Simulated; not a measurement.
# LuPb2, r2SCAN: a self-consistent calculation at fixed positions

Program: an electronic-structure code (development build), plane waves with its own PAW datasets. The cell is strained, with displaced atoms. It was generated, and needn't be a real material.

## Input

Lengths are in Å, energies in eV and positions fractional. Keys for the starting density, mixing and convergence are left out.

```yaml
crystal:
  lattice:
    - [-0.057615, 3.771879, -0.093564]
    - [3.811033, -0.057615, -0.064107]
    - [1.990182, 2.022745, -6.764796]
  atoms:
    - { symbol: Lu, position: [0.921091, 0.985546, 0.989812] }
    - { symbol: Pb, position: [0.343894, 0.323518, 0.336216] }
    - { symbol: Pb, position: [0.64506, 0.661391, 0.707021] }
kpoints:
  mp_grid: { grid: [5, 5, 3], shift: [0.0, 0.5, 0.0] }
magnetization:
  spin_polarized: false
scf:
  occupations: { method: fermi_dirac }
  lower_state_search: "off"
hamiltonian:
  pseudopotentials: { kind: paw }
  xc: r2scan
basis:
  ecutwfc: 500
```

## Result

- Free energy: -38585.6696 eV per cell, -12861.8899 eV per atom (its zero depends on the PAW datasets)
- Energy extrapolated to zero smearing: -38585.6371 eV per cell
- Valence electrons: 53
- k-points at the start of the run: 38
- Spin: not polarised

Electrons near each atom are the smooth valence density's integral over a sphere (radii in Å: Lu 1.40, Pb 1.40). The spheres may overlap, only waves up to 11 Å⁻¹ are summed, and the values aren't ionic charges.

| Atom | Electrons |
|---|---|
| Lu 1 | 22.71 |
| Pb 2 | 11.96 |
| Pb 3 | 12.04 |

Long-wave Fourier components of the smooth valence density, as its integral over the cell times exp(-iG·r), in electrons:

| h k l | d, Å | Re | Im |
|---|---|---|---|
| 0 0 1 | 6.677 | 13.2 | 2.76 |
| 0 1 1 | 3.696 | 7.76 | 3.89 |
| 1 0 1 | 3.674 | 6.76 | 11.0 |
| 0 1 0 | 3.629 | 10.1 | 1.34 |
| 1 0 0 | 3.579 | 6.10 | 8.56 |
| 0 0 2 | 3.338 | 7.02 | 5.40 |
| 1 0 2 | 2.950 | 27.9 | 6.51 |
| 0 1 2 | 2.945 | 30.3 | 0.52 |
| 0 1 -1 | 2.845 | 30.3 | 3.00 |
| 1 0 -1 | 2.807 | 28.3 | 9.18 |
| 1 -1 0 | 2.721 | 28.0 | 6.16 |
| 1 1 1 | 2.637 | 25.3 | 8.83 |
| 1 -1 1 | 2.530 | 7.65 | 7.80 |
| 1 -1 -1 | 2.510 | 10.9 | 4.67 |

This state isn't known to be the ground state.
